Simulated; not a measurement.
# Si2DyIr3, r2SCAN: a self-consistent calculation at fixed positions

Program: an electronic-structure code (development build), plane waves with its own PAW datasets. The cell is a known structure type with other elements put in, then strained and with its atoms displaced. It was generated, and needn't be a real material.

## Input

Lengths are in Å, energies in eV and positions fractional. Keys for the starting density, mixing and convergence are left out.

```yaml
crystal:
  lattice:
    - [5.383776, -0.00733, 0.00627]
    - [-2.698236, 4.657297, -0.013782]
    - [0.004047, -0.007935, 3.451933]
  atoms:
    - { symbol: Si, position: [0.332956, 0.668137, 0.01503] }
    - { symbol: Si, position: [0.678474, 0.328725, 0.992377] }
    - { symbol: Dy, position: [0.011396, 0.0235, 0.039569] }
    - { symbol: Ir, position: [0.509463, 0.015249, 0.479306] }
    - { symbol: Ir, position: [0.502551, 0.47012, 0.479402] }
    - { symbol: Ir, position: [0.977996, 0.476052, 0.540398] }
kpoints:
  mp_grid: { grid: [4, 4, 5], shift: [0.0, 0.0, 0.0] }
magnetization:
  spin_polarized: false
scf:
  occupations: { method: fermi_dirac }
  lower_state_search: standard
hamiltonian:
  pseudopotentials: { kind: paw }
  xc: r2scan
basis:
  ecutwfc: 500
```

## Result

- Free energy: -47740.9718 eV per cell, -7956.8286 eV per atom (its zero depends on the PAW datasets)
- Energy extrapolated to zero smearing: -47740.8179 eV per cell
- Valence electrons: 79
- k-points at the start of the run: 42
- Spin: not polarised

Electrons near each atom are the smooth valence density's integral over a sphere (radii in Å: Si 1.40, Dy 1.40, Ir 1.40). The spheres may overlap, only waves up to 11 Å⁻¹ are summed, and the values aren't ionic charges.

| Atom | Electrons |
|---|---|
| Si 1 | 4.42 |
| Si 2 | 5.48 |
| Dy 3 | 17.93 |
| Ir 4 | 16.84 |
| Ir 5 | 16.73 |
| Ir 6 | 16.85 |

Long-wave Fourier components of the smooth valence density, as its integral over the cell times exp(-iG·r), in electrons:

| h k l | d, Å | Re | Im |
|---|---|---|---|
| 1 -1 0 | 4.666 | -0.38 | -1.74 |
| 1 0 0 | 4.655 | 0.18 | 1.84 |
| 0 1 0 | 4.654 | 0.40 | -8.27 |
| 0 0 1 | 3.452 | -16.9 | -3.60 |
| 1 -1 1 | 2.781 | 19.7 | -2.26 |
| 0 1 -1 | 2.779 | 19.6 | 7.47 |
| 1 0 -1 | 2.773 | 20.7 | -4.59 |
| 1 0 1 | 2.772 | 19.5 | -0.84 |
| 1 -1 -1 | 2.769 | 19.6 | 8.24 |
| 0 1 1 | 2.766 | 18.9 | -3.05 |
| 2 -1 0 | 2.692 | 4.30 | 0.53 |
| 1 -2 0 | 2.691 | 4.39 | 3.31 |
| 1 1 0 | 2.685 | 4.07 | -2.24 |
| 2 -2 0 | 2.333 | 31.2 | -0.97 |

This state isn't known to be the ground state.
